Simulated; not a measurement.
# Rb3P3Sb2, a composed functional: a self-consistent calculation at fixed positions

Program: an electronic-structure code (development build), plane waves with its own PAW datasets. The cell is a known structure type with other elements put in, at an estimated volume. It was generated, and needn't be a real material.

## Input

Lengths are in Å, energies in eV and positions fractional. Keys for the starting density, mixing and convergence are left out.

```yaml
crystal:
  lattice:
    - [3.204296, 5.550001, 0.0]
    - [-3.204296, 5.550001, 0.0]
    - [-3.204296, 1.849997, 7.191388]
  atoms:
    - { symbol: Rb, position: [0.5, 0.0, 0.5] }
    - { symbol: Rb, position: [0.0813, 0.8374, 0.2439] }
    - { symbol: Rb, position: [0.9187, 0.1626, 0.7561] }
    - { symbol: P, position: [0.5, 0.5, 0.0] }
    - { symbol: P, position: [0.0, 0.5, 0.0] }
    - { symbol: P, position: [0.5, 0.0, 0.0] }
    - { symbol: Sb, position: [0.2471, 0.5058, 0.7413] }
    - { symbol: Sb, position: [0.7529, 0.4942, 0.2587] }
kpoints:
  mp_grid: { grid: [4, 4, 3], shift: [0.0, 0.5, 0.0] }
magnetization:
  spin_polarized: false
scf:
  occupations: { method: fermi_dirac }
  lower_state_search: "off"
hamiltonian:
  pseudopotentials: { kind: paw }
  xc: { exchange: { b88: 0.35, slater: 0.65 }, correlation: pbe }
basis:
  ecutwfc: 420
```

## Result

- Free energy: -24441.1800 eV per cell, -3055.1475 eV per atom (its zero depends on the PAW datasets)
- Energy extrapolated to zero smearing: -24441.0898 eV per cell
- Valence electrons: 72
- k-points at the start of the run: 16
- Spin: not polarised

Electrons near each atom are the smooth valence density's integral over a sphere (radii in Å: Rb 1.40, P 1.39, Sb 1.40). The spheres may overlap, only waves up to 11 Å⁻¹ are summed, and the values aren't ionic charges.

| Atom | Electrons |
|---|---|
| Rb 1 | 7.43 |
| Rb 2 | 7.47 |
| Rb 3 | 7.47 |
| P 4 | 4.15 |
| P 5 | 4.15 |
| P 6 | 4.16 |
| Sb 7 | 13.13 |
| Sb 8 | 13.13 |

Long-wave Fourier components of the smooth valence density, as its integral over the cell times exp(-iG·r), in electrons:

| h k l | d, Å | Re | Im |
|---|---|---|---|
| 0 0 1 | 7.191 | 4.25 | 0.00 |
| 1 0 0 | 5.375 | 1.88 | 0.00 |
| 0 1 1 | 5.375 | 1.90 | 0.00 |
| 1 1 0 | 5.375 | 1.88 | 0.00 |
| 0 1 0 | 4.935 | -14.3 | 0.00 |
| 1 0 -1 | 4.935 | -14.3 | 0.00 |
| 1 1 1 | 4.935 | -14.3 | 0.00 |
| 0 1 2 | 3.868 | 18.9 | 0.00 |
| 1 0 1 | 3.868 | 18.9 | 0.00 |
| 1 1 -1 | 3.868 | 18.9 | 0.00 |
| 0 0 2 | 3.596 | -18.1 | 0.00 |
| 0 1 -1 | 3.406 | -12.9 | 0.00 |
| 1 1 2 | 3.406 | -13.0 | 0.00 |
| 1 0 -2 | 3.406 | -13.0 | 0.00 |

This state isn't known to be the ground state.
